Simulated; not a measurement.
# Cr6Sn2, PBE: a self-consistent calculation at fixed positions

Program: an electronic-structure code (development build), plane waves with its own PAW datasets. The cell is a known structure type with other elements put in, at an estimated volume. It was generated, and needn't be a real material.

## Input

Lengths are in Å, energies in eV and positions fractional. Keys for the starting density, mixing and convergence are left out.

```yaml
crystal:
  lattice:
    - [5.413319, 0.0, 0.0]
    - [0.0, 4.335916, 0.0]
    - [0.0, 0.0, 4.702458]
  atoms:
    - { symbol: Cr, position: [0.0, 0.25, 0.6631] }
    - { symbol: Cr, position: [0.5, 0.25, 0.6631] }
    - { symbol: Cr, position: [0.5, 0.75, 0.3369] }
    - { symbol: Cr, position: [0.0, 0.75, 0.3369] }
    - { symbol: Cr, position: [0.25, 0.75, 0.8277] }
    - { symbol: Cr, position: [0.75, 0.25, 0.1723] }
    - { symbol: Sn, position: [0.25, 0.25, 0.1687] }
    - { symbol: Sn, position: [0.75, 0.75, 0.8313] }
kpoints:
  mp_grid: { grid: [4, 4, 4], shift: [0.0, 0.5, 0.5] }
magnetization:
  spin_polarized: false
scf:
  occupations: { method: gaussian, width: 0.0416 }
  lower_state_search: "off"
hamiltonian:
  pseudopotentials: { kind: paw }
  xc: pbe
basis:
  ecutwfc: 420
```

## Result

- Free energy: -32311.5605 eV per cell, -4038.9451 eV per atom (its zero depends on the PAW datasets)
- Energy extrapolated to zero smearing: -32311.5568 eV per cell
- Valence electrons: 112
- k-points at the start of the run: 12
- Spin: not polarised

Electrons near each atom are the smooth valence density's integral over a sphere (radii in Å: Cr 1.40, Sn 1.40). The spheres may overlap, only waves up to 11 Å⁻¹ are summed, and the values aren't ionic charges.

| Atom | Electrons |
|---|---|
| Cr 1 | 13.66 |
| Cr 2 | 13.66 |
| Cr 3 | 13.66 |
| Cr 4 | 13.66 |
| Cr 5 | 13.65 |
| Cr 6 | 13.65 |
| Sn 7 | 12.79 |
| Sn 8 | 12.79 |

Long-wave Fourier components of the smooth valence density, as its integral over the cell times exp(-iG·r), in electrons:

| h k l | d, Å | Re | Im |
|---|---|---|---|
| 0 0 1 | 4.702 | -2.77 | 0.00 |
| 1 0 1 | 3.550 | 2.22 | 0.00 |
| 1 0 -1 | 3.550 | -2.22 | 0.00 |
| 1 1 0 | 3.384 | 2.31 | 0.00 |
| 1 -1 0 | 3.384 | -2.31 | 0.00 |
| 0 1 1 | 3.188 | 1.18 | 0.00 |
| 0 1 -1 | 3.188 | -1.18 | 0.00 |
| 1 1 1 | 2.747 | 0.86 | 0.00 |
| 1 1 -1 | 2.747 | 0.86 | 0.00 |
| 1 -1 1 | 2.747 | -0.86 | 0.00 |
| 1 -1 -1 | 2.747 | -0.86 | 0.00 |
| 2 0 0 | 2.707 | 2.55 | 0.00 |
| 0 0 2 | 2.351 | -29.6 | 0.00 |
| 2 0 1 | 2.346 | -29.5 | 0.00 |

This state isn't known to be the ground state.
